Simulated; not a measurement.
# YNi5, a composed functional: a self-consistent calculation at fixed positions

Program: an electronic-structure code (development build), plane waves with its own PAW datasets. The cell is a known structure type with other elements put in, at an estimated volume. It was generated, and needn't be a real material.

## Input

Lengths are in Å, energies in eV and positions fractional. Keys for the starting density, mixing and convergence are left out.

```yaml
crystal:
  lattice:
    - [0.0, 3.450718, 3.450718]
    - [3.450718, 0.0, 3.450718]
    - [3.450718, 3.450718, 0.0]
  atoms:
    - { symbol: "Y", position: [0.0, 0.0, 0.0] }
    - { symbol: Ni, position: [0.625, 0.625, 0.625] }
    - { symbol: Ni, position: [0.125, 0.625, 0.625] }
    - { symbol: Ni, position: [0.625, 0.625, 0.125] }
    - { symbol: Ni, position: [0.625, 0.125, 0.625] }
    - { symbol: Ni, position: [0.25, 0.25, 0.25] }
kpoints:
  mp_grid: { grid: [3, 3, 3], shift: [0, 0, 0] }
magnetization:
  spin_polarized: false
scf:
  occupations: { method: fermi_dirac }
hamiltonian:
  pseudopotentials: { kind: paw }
  xc: { preset: r2scan0, exx: 0.392 }
basis:
  ecutwfc: 500
```

## Result

The hybrid ran on the mesh above. Its free energy and density were then corrected to a 5×5×5 mesh, by adding the change that an r2SCAN run showed between the two meshes.

- Free energy: -33060.8002 eV per cell, -5510.1334 eV per atom (its zero depends on the PAW datasets)
- Valence electrons: 101
- k-points at the start of the run: 4
- Spin: not polarised

Electrons near each atom are the smooth valence density's integral over a sphere (radii in Å: Y 1.40, Ni 1.38). The spheres may overlap, only waves up to 11 Å⁻¹ are summed, and the values aren't ionic charges.

| Atom | Electrons |
|---|---|
| Y 1 | 8.80 |
| Ni 2 | 17.94 |
| Ni 3 | 17.94 |
| Ni 4 | 17.94 |
| Ni 5 | 17.94 |
| Ni 6 | 17.34 |

Long-wave Fourier components of the smooth valence density, as the integral over the cell of the density times exp(-iG·r), in electrons:

| h k l | d, Å | Re | Im |
|---|---|---|---|
| 0 1 0 | 3.985 | -14.8 | 6.36 |
| 1 0 0 | 3.985 | -14.8 | 6.36 |
| 0 0 1 | 3.985 | -14.8 | 6.36 |
| 1 1 1 | 3.985 | -14.8 | -6.36 |
| 1 1 0 | 3.451 | -8.58 | 0.00 |
| 0 1 1 | 3.451 | -8.58 | 0.00 |
| 1 0 1 | 3.451 | -8.58 | 0.00 |
| 1 -1 0 | 2.440 | 16.2 | 0.00 |
| 0 1 -1 | 2.440 | 16.2 | 0.00 |
| 1 0 -1 | 2.440 | 16.2 | 0.00 |
| 1 2 1 | 2.440 | 16.2 | 0.00 |
| 2 1 1 | 2.440 | 16.2 | 0.00 |
| 1 1 2 | 2.440 | 16.2 | 0.00 |
| 0 2 1 | 2.081 | 18.5 | 26.4 |

This state isn't known to be the ground state. Spin polarisation was switched off, and a magnetic state may lie much lower.
